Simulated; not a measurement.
# Au8S4, PBE: a self-consistent calculation at fixed positions

Program: an electronic-structure code (development build), plane waves with its own PAW datasets. The cell is a known structure type with other elements put in, then strained and with its atoms displaced. It was generated, and needn't be a real material.

## Input

Lengths are in Å, energies in eV and positions fractional. Keys for the starting density, mixing and convergence are left out.

```yaml
crystal:
  lattice:
    - [3.982125, -0.097923, -0.070347]
    - [-0.137645, 5.702716, 0.105914]
    - [-0.65331, 0.159139, 7.947924]
  atoms:
    - { symbol: Au, position: [0.777169, 0.99938, 0.251069] }
    - { symbol: Au, position: [0.815875, 0.514388, 0.226437] }
    - { symbol: Au, position: [0.241579, 0.9597, 0.700655] }
    - { symbol: Au, position: [0.296972, 0.443583, 0.812194] }
    - { symbol: Au, position: [0.271421, 0.258739, 0.451795] }
    - { symbol: Au, position: [0.275532, 0.800903, 0.058252] }
    - { symbol: Au, position: [0.757741, 0.714899, 0.554903] }
    - { symbol: Au, position: [0.785236, 0.179293, 0.944598] }
    - { symbol: S, position: [0.146513, 0.300646, 0.114295] }
    - { symbol: S, position: [0.261916, 0.747271, 0.403376] }
    - { symbol: S, position: [0.830361, 0.755413, 0.888135] }
    - { symbol: S, position: [0.728972, 0.234409, 0.61166] }
kpoints:
  mp_grid: { grid: [5, 3, 3], shift: [0.0, 0.0, 0.5] }
magnetization:
  spin_polarized: false
scf:
  occupations: { method: fermi_dirac }
  lower_state_search: "off"
hamiltonian:
  pseudopotentials: { kind: paw }
  xc: pbe
basis:
  ecutwfc: 420
```

## Result

- Free energy: -108790.6227 eV per cell, -9065.8852 eV per atom (its zero depends on the PAW datasets)
- Energy extrapolated to zero smearing: -108790.5644 eV per cell
- Valence electrons: 176
- k-points at the start of the run: 23
- Spin: not polarised

Electrons near each atom are the smooth valence density's integral over a sphere (radii in Å: Au 1.40, S 1.32). The spheres may overlap, only waves up to 11 Å⁻¹ are summed, and the values aren't ionic charges.

| Atom | Electrons |
|---|---|
| Au 1 | 18.08 |
| Au 2 | 18.21 |
| Au 3 | 18.12 |
| Au 4 | 17.94 |
| Au 5 | 18.24 |
| Au 6 | 18.23 |
| Au 7 | 18.21 |
| Au 8 | 18.49 |
| S 9 | 6.36 |
| S 10 | 5.69 |
| S 11 | 5.76 |
| S 12 | 5.74 |

Long-wave Fourier components of the smooth valence density, as the integral over the cell of the density times exp(-iG·r), in electrons:

| h k l | d, Å | Re | Im |
|---|---|---|---|
| 0 0 1 | 7.931 | 3.05 | -1.22 |
| 0 1 0 | 5.695 | 7.34 | 0.61 |
| 0 1 1 | 4.706 | 3.86 | -0.46 |
| 0 1 -1 | 4.550 | -1.64 | -3.33 |
| 0 0 2 | 3.966 | -2.31 | -3.78 |
| 1 0 0 | 3.960 | 7.58 | -0.58 |
| 1 0 -1 | 3.691 | -20.5 | 9.91 |
| 1 0 1 | 3.412 | 27.9 | -6.82 |
| 1 -1 0 | 3.322 | 4.11 | 0.81 |
| 0 1 2 | 3.310 | 26.3 | -9.43 |
| 0 1 -2 | 3.201 | -21.7 | 7.98 |
| 1 1 0 | 3.184 | -1.73 | 0.22 |
| 1 -1 -1 | 3.184 | -35.6 | 7.42 |
| 1 1 -1 | 3.017 | 34.6 | -2.95 |

This state isn't known to be the ground state.
